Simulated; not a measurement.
# KLaN2, a composed functional: a self-consistent calculation at fixed positions

Program: an electronic-structure code (development build), plane waves with its own PAW datasets. The cell is a known structure type with other elements put in, at an estimated volume. It was generated, and needn't be a real material.

## Input

Lengths are in Å, energies in eV and positions fractional. Keys for the starting density, mixing and convergence are left out.

```yaml
crystal:
  lattice:
    - [3.714544, 0.0, 0.0]
    - [-1.857272, 3.216895, 0.0]
    - [-1.857272, 1.072298, 6.261185]
  atoms:
    - { symbol: K, position: [0.0, 0.0, 0.0] }
    - { symbol: La, position: [0.5, 0.5, 0.5] }
    - { symbol: "N", position: [0.24, 0.76, 0.72] }
    - { symbol: "N", position: [0.76, 0.24, 0.28] }
kpoints:
  mp_grid: { grid: [6, 6, 3], shift: [0.0, 0.0, 0.0] }
magnetization:
  spin_polarized: false
scf:
  occupations: { method: gaussian, width: 0.2674 }
  lower_state_search: "off"
hamiltonian:
  pseudopotentials: { kind: paw }
  xc: { exchange: r2scan, correlation: pbe }
basis:
  ecutwfc: 500
```

## Result

- Free energy: -8576.3562 eV per cell, -2144.0890 eV per atom (its zero depends on the PAW datasets)
- Energy extrapolated to zero smearing: -8576.2198 eV per cell
- Valence electrons: 30
- k-points at the start of the run: 34
- Spin: not polarised

Electrons near each atom are the smooth valence density's integral over a sphere (radii in Å: K 1.40, La 1.40, N 1.02). The spheres may overlap, only waves up to 11 Å⁻¹ are summed, and the values aren't ionic charges.

| Atom | Electrons |
|---|---|
| K 1 | 7.93 |
| La 2 | 8.28 |
| N 3 | 4.62 |
| N 4 | 4.62 |

Long-wave Fourier components of the smooth valence density, as its integral over the cell times exp(-iG·r), in electrons:

| h k l | d, Å | Re | Im |
|---|---|---|---|
| 0 0 1 | 6.261 | -2.54 | 0.00 |
| 0 1 0 | 3.171 | 1.42 | 0.00 |
| 1 0 0 | 3.171 | 1.42 | 0.00 |
| 1 -1 -1 | 3.171 | 1.42 | 0.00 |
| 0 0 2 | 3.131 | 2.94 | 0.00 |
| 0 1 1 | 3.043 | 2.27 | 0.00 |
| 1 0 -1 | 3.043 | 2.27 | 0.00 |
| 1 -1 0 | 3.043 | 2.27 | 0.00 |
| 0 1 -1 | 2.654 | 13.7 | 0.00 |
| 1 0 1 | 2.654 | 13.7 | 0.00 |
| 1 -1 -2 | 2.654 | 13.7 | 0.00 |
| 0 1 2 | 2.443 | 3.13 | 0.00 |
| 1 0 -2 | 2.443 | 3.13 | 0.00 |
| 1 -1 1 | 2.443 | 3.13 | 0.00 |

This state isn't known to be the ground state.
